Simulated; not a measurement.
# I2Na2O4P4, PBE: a self-consistent calculation at fixed positions

Program: an electronic-structure code (development build), plane waves with its own PAW datasets. The cell is a known structure type with other elements put in, then strained and with its atoms displaced. It was generated, and needn't be a real material.

## Input

Lengths are in Å, energies in eV and positions fractional. Keys for the starting density, mixing and convergence are left out.

```yaml
crystal:
  lattice:
    - [3.648719, 3.857751, 0.018553]
    - [3.666639, -3.874821, 0.031147]
    - [-0.052724, 0.012726, -7.777714]
  atoms:
    - { symbol: I, position: [0.545613, 0.442686, 0.746468] }
    - { symbol: I, position: [0.484068, 0.51997, 0.268954] }
    - { symbol: Na, position: [0.956728, 0.014174, 0.004115] }
    - { symbol: Na, position: [0.974747, 0.960616, 0.48925] }
    - { symbol: O, position: [0.681815, 0.308428, 0.963334] }
    - { symbol: O, position: [0.309752, 0.721027, 0.45064] }
    - { symbol: O, position: [0.306892, 0.703141, 0.054768] }
    - { symbol: O, position: [0.689331, 0.274899, 0.536176] }
    - { symbol: P, position: [0.224517, 0.150557, 0.762355] }
    - { symbol: P, position: [0.728496, 0.814643, 0.209913] }
    - { symbol: P, position: [0.176812, 0.236304, 0.243375] }
    - { symbol: P, position: [0.808341, 0.801315, 0.748509] }
kpoints:
  mp_grid: { grid: [4, 4, 3], shift: [0.0, 0.0, 0.0] }
magnetization:
  spin_polarized: false
scf:
  occupations: { method: fermi_dirac }
  lower_state_search: "off"
hamiltonian:
  pseudopotentials: { kind: paw }
  xc: pbe
basis:
  ecutwfc: 420
```

## Result

- Free energy: -23267.9965 eV per cell, -1938.9997 eV per atom (its zero depends on the PAW datasets)
- Energy extrapolated to zero smearing: -23267.7998 eV per cell
- Valence electrons: 96
- k-points at the start of the run: 26
- Spin: not polarised

Electrons near each atom are the smooth valence density's integral over a sphere (radii in Å: I 1.40, Na 1.40, O 0.95, P 1.39). The spheres may overlap, only waves up to 11 Å⁻¹ are summed, and the values aren't ionic charges.

| Atom | Electrons |
|---|---|
| I 1 | 15.41 |
| I 2 | 15.62 |
| Na 3 | 8.92 |
| Na 4 | 8.68 |
| O 5 | 5.55 |
| O 6 | 5.51 |
| O 7 | 5.40 |
| O 8 | 5.51 |
| P 9 | 4.41 |
| P 10 | 4.81 |
| P 11 | 4.51 |
| P 12 | 4.43 |

Long-wave Fourier components of the smooth valence density, as its integral over the cell times exp(-iG·r), in electrons:

| h k l | d, Å | Re | Im |
|---|---|---|---|
| 0 0 1 | 7.777 | -0.68 | -1.61 |
| 0 1 0 | 5.326 | -11.5 | -1.50 |
| 1 0 0 | 5.302 | -16.8 | 5.80 |
| 0 1 -1 | 4.419 | -10.2 | -3.67 |
| 1 0 -1 | 4.396 | 11.3 | 0.65 |
| 0 1 1 | 4.370 | 11.8 | -0.71 |
| 1 0 1 | 4.365 | -8.33 | 1.83 |
| 0 0 2 | 3.889 | -1.79 | 1.52 |
| 1 -1 0 | 3.866 | 28.6 | -1.98 |
| 1 1 0 | 3.657 | 47.5 | 4.02 |
| 1 -1 1 | 3.466 | 15.2 | 1.07 |
| 1 -1 -1 | 3.458 | -15.2 | 3.92 |
| 1 1 -1 | 3.327 | 0.34 | -0.84 |
| 1 1 1 | 3.292 | -3.54 | -2.47 |

This state isn't known to be the ground state.
